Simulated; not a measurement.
# Pb4O4H2I2, a composed functional: a self-consistent calculation at fixed positions

Program: an electronic-structure code (development build), plane waves with its own PAW datasets. The cell matches entry 9017630 of the Crystallography Open Database, at 1.029 times its volume per atom.

## Input

Lengths are in Å, energies in eV and positions fractional. Keys for the starting density, mixing and convergence are left out.

```yaml
crystal:
  lattice:
    - [0.0, 4.136847, 0.0]
    - [6.921332, -2.068424, 0.0]
    - [3.410751, 0.0, -9.054965]
  atoms:
    - { symbol: Pb, position: [0.65087, 0.30174, 0.46014] }
    - { symbol: Pb, position: [0.34913, 0.69826, 0.53986] }
    - { symbol: Pb, position: [0.66367, 0.32734, 0.85829] }
    - { symbol: Pb, position: [0.33633, 0.67266, 0.14171] }
    - { symbol: O, position: [0.7482, 0.4964, 0.612] }
    - { symbol: O, position: [0.2518, 0.5036, 0.388] }
    - { symbol: O, position: [0.7387, 0.4774, 0.172] }
    - { symbol: O, position: [0.2613, 0.5226, 0.828] }
    - { symbol: H, position: [0.6907, 0.3814, 0.1164] }
    - { symbol: H, position: [0.3093, 0.6186, 0.8836] }
    - { symbol: I, position: [0.49248, 0.98496, 0.7671] }
    - { symbol: I, position: [0.50752, 0.01504, 0.2329] }
kpoints:
  mp_grid: { grid: [5, 3, 2], shift: [0.0, 0.0, 0.5] }
magnetization:
  spin_polarized: false
scf:
  occupations: { method: fermi_dirac }
  lower_state_search: "off"
hamiltonian:
  pseudopotentials: { kind: paw }
  xc: { exchange: { rpw86: 0.77, pbe: 0.23 }, correlation: lyp }
basis:
  ecutwfc: 420
```

## Result

- Free energy: -65243.5306 eV per cell, -5436.9609 eV per atom (its zero depends on the PAW datasets)
- Energy extrapolated to zero smearing: -65243.5305 eV per cell
- Valence electrons: 116
- k-points at the start of the run: 15
- Spin: not polarised

Electrons near each atom are the smooth valence density's integral over a sphere (radii in Å: Pb 1.40, O 0.95, H 0.66, I 1.40). The spheres may overlap, only waves up to 11 Å⁻¹ are summed, and the values aren't ionic charges.

| Atom | Electrons |
|---|---|
| Pb 1 | 11.92 |
| Pb 2 | 11.92 |
| Pb 3 | 11.99 |
| Pb 4 | 11.99 |
| O 5 | 5.63 |
| O 6 | 5.63 |
| O 7 | 5.80 |
| O 8 | 5.80 |
| H 9 | 1.01 |
| H 10 | 1.01 |
| I 11 | 15.23 |
| I 12 | 15.23 |

Long-wave Fourier components of the smooth valence density, as its integral over the cell times exp(-iG·r), in electrons:

| h k l | d, Å | Re | Im |
|---|---|---|---|
| 0 0 1 | 9.055 | -7.35 | 0.00 |
| 0 1 0 | 6.477 | -12.8 | 0.00 |
| 0 1 1 | 6.453 | 11.8 | 0.00 |
| 0 1 -1 | 4.562 | 0.74 | 0.00 |
| 0 1 2 | 4.537 | -1.56 | 0.00 |
| 0 0 2 | 4.527 | -16.3 | 0.00 |
| 1 0 0 | 3.941 | -46.7 | 0.00 |
| 1 -1 0 | 3.941 | -46.7 | 0.00 |
| 1 -1 -1 | 3.764 | -2.99 | 0.00 |
| 1 0 1 | 3.764 | -2.99 | 0.00 |
| 1 0 -1 | 3.479 | 4.99 | 0.00 |
| 1 -1 1 | 3.479 | 4.99 | 0.00 |
| 0 2 1 | 3.461 | -3.05 | 0.00 |
| 0 2 0 | 3.239 | 18.0 | 0.00 |

This state isn't known to be the ground state.
